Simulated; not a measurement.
# Rh5Y, HSE06: a self-consistent calculation at fixed positions

Program: an electronic-structure code (development build), plane waves with its own PAW datasets. The cell is a known structure type with other elements put in, at an estimated volume. It was generated, and needn't be a real material.

## Input

Lengths are in Å, energies in eV and positions fractional. Keys for the starting density, mixing and convergence are left out.

```yaml
crystal:
  lattice:
    - [2.49378229, 4.31935311, 0.0]
    - [-2.49378229, 4.31935311, 0.0]
    - [0.0, 0.0, 4.15800988]
  atoms:
    - { symbol: Rh, position: [0.5, 0.5, 0.5], spin: 1.0 }
    - { symbol: Rh, position: [0.5, 0.0, 0.5], spin: -1.0 }
    - { symbol: Rh, position: [0.0, 0.5, 0.5], spin: 1.0 }
    - { symbol: "Y", position: [0.0, 0.0, 0.0], spin: 0.0 }
    - { symbol: Rh, position: [0.3333, 0.3334, 0.0], spin: -1.0 }
    - { symbol: Rh, position: [0.6666, 0.6667, 0.0], spin: 1.0 }
kpoints:
  mp_grid: { grid: [3, 3, 3], shift: [0, 0, 0] }
magnetization:
  spin_polarized: true
scf:
  occupations: { method: fermi_dirac }
hamiltonian:
  pseudopotentials: { kind: paw }
  xc: hse06
basis:
  ecutwfc: 420
```

## Result

The hybrid ran on the mesh above. Its free energy and density were then corrected to a 4×4×4 mesh, by adding the change that a PBE run showed between the two meshes.

- Free energy: -35876.0444 eV per cell, -5979.3407 eV per atom (its zero depends on the PAW datasets)
- Valence electrons: 96
- k-points at the start of the run: 10
- Spin: collinear
- Total spin moment of the cell: about 0.4 μB

Electrons near each atom are the smooth valence density's integral over a sphere (radii in Å: Rh 1.40, Y 1.40). The spheres may overlap, only waves up to 11 Å⁻¹ are summed, and the values aren't ionic charges. The spin moments are the program's own, from other spheres that don't overlap.

| Atom | Electrons | Spin moment, μB |
|---|---|---|
| Rh 1 | 16.83 | 0.10 |
| Rh 2 | 16.83 | 0.11 |
| Rh 3 | 16.83 | 0.10 |
| Y 4 | 8.93 | -0.01 |
| Rh 5 | 16.77 | 0.03 |
| Rh 6 | 16.77 | 0.03 |

Long-wave Fourier components of the smooth valence density, as its integral over the cell times exp(-iG·r), in electrons:

| h k l | d, Å | Re | Im |
|---|---|---|---|
| 0 1 0 | 4.319 | -19.6 | 0.00 |
| 1 0 0 | 4.319 | -19.6 | 0.00 |
| 1 1 0 | 4.319 | -19.6 | 0.00 |
| 0 0 1 | 4.158 | -5.96 | 0.00 |
| 0 1 1 | 2.996 | 5.14 | 0.00 |
| 0 1 -1 | 2.996 | 5.14 | 0.00 |
| 1 0 1 | 2.996 | 5.14 | 0.00 |
| 1 0 -1 | 2.996 | 5.14 | 0.00 |
| 1 1 1 | 2.996 | 5.14 | 0.00 |
| 1 1 -1 | 2.996 | 5.14 | 0.00 |
| 1 -1 0 | 2.494 | 12.8 | 0.01 |
| 1 2 0 | 2.494 | 12.8 | -0.01 |
| 2 1 0 | 2.494 | 12.8 | 0.01 |
| 0 2 0 | 2.160 | 18.1 | 0.00 |

This state isn't known to be the ground state.
